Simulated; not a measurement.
# Sr2Cd3Zn, PBE: a self-consistent calculation at fixed positions

Program: an electronic-structure code (development build), plane waves with its own PAW datasets. The cell is a crystal's, with a point defect. It was generated, and needn't be a real material.

## Input

Lengths are in Å, energies in eV and positions fractional. Keys for the starting density, mixing and convergence are left out.

```yaml
crystal:
  lattice:
    - [-2.515575, 3.924896, 4.177433]
    - [4.972629, -0.004362, -0.030809]
    - [2.508653, 3.918266, -4.175283]
  atoms:
    - { symbol: Sr, position: [0.293173, 0.035685, 0.190851] }
    - { symbol: Sr, position: [0.695637, 0.933565, 0.801164] }
    - { symbol: Cd, position: [0.891171, 0.325172, 0.209211] }
    - { symbol: Cd, position: [0.273428, 0.335211, 0.621856] }
    - { symbol: Cd, position: [0.113148, 0.669847, 0.791905] }
    - { symbol: Zn, position: [0.727344, 0.683206, 0.382716] }
kpoints:
  mp_grid: { grid: [3, 4, 3], shift: [0.0, 0.0, 0.5] }
magnetization:
  spin_polarized: true
scf:
  occupations: { method: fermi_dirac }
hamiltonian:
  pseudopotentials: { kind: paw }
  xc: pbe
basis:
  ecutwfc: 420
```

## Result

- Free energy: -35172.5150 eV per cell, -5862.0858 eV per atom (its zero depends on the PAW datasets)
- Energy extrapolated to zero smearing: -35172.4438 eV per cell
- Valence electrons: 92
- k-points at the start of the run: 19
- Spin: collinear, with every site's spin moment under 0.01 μB

Electrons near each atom are the smooth valence density's integral over a sphere (radii in Å: Sr 1.40, Cd 1.40, Zn 1.40). The spheres may overlap, only waves up to 11 Å⁻¹ are summed, and the values aren't ionic charges.

| Atom | Electrons |
|---|---|
| Sr 1 | 8.04 |
| Sr 2 | 8.03 |
| Cd 3 | 18.81 |
| Cd 4 | 18.80 |
| Cd 5 | 18.84 |
| Zn 6 | 11.08 |

Long-wave Fourier components of the smooth valence density, as its integral over the cell times exp(-iG·r), in electrons:

| h k l | d, Å | Re | Im |
|---|---|---|---|
| 1 0 0 | 5.709 | 18.4 | -7.43 |
| 0 0 1 | 5.706 | -6.42 | 5.17 |
| 1 -1 -1 | 4.292 | -19.2 | -6.99 |
| 0 1 0 | 4.245 | -15.4 | -3.93 |
| 1 -1 0 | 4.203 | -5.27 | 4.26 |
| 0 1 1 | 4.196 | -6.48 | -0.02 |
| 1 0 -1 | 4.161 | -18.4 | 5.19 |
| 1 0 1 | 3.922 | 33.4 | 2.27 |
| 2 -1 -1 | 2.973 | -21.7 | 1.96 |
| 1 -1 -2 | 2.970 | 16.0 | 3.30 |
| 0 1 -1 | 2.941 | 19.3 | 5.76 |
| 1 1 0 | 2.940 | -17.0 | 3.25 |
| 2 -1 0 | 2.898 | -29.2 | -3.27 |
| 0 1 2 | 2.893 | -28.3 | 2.43 |

This state isn't known to be the ground state.
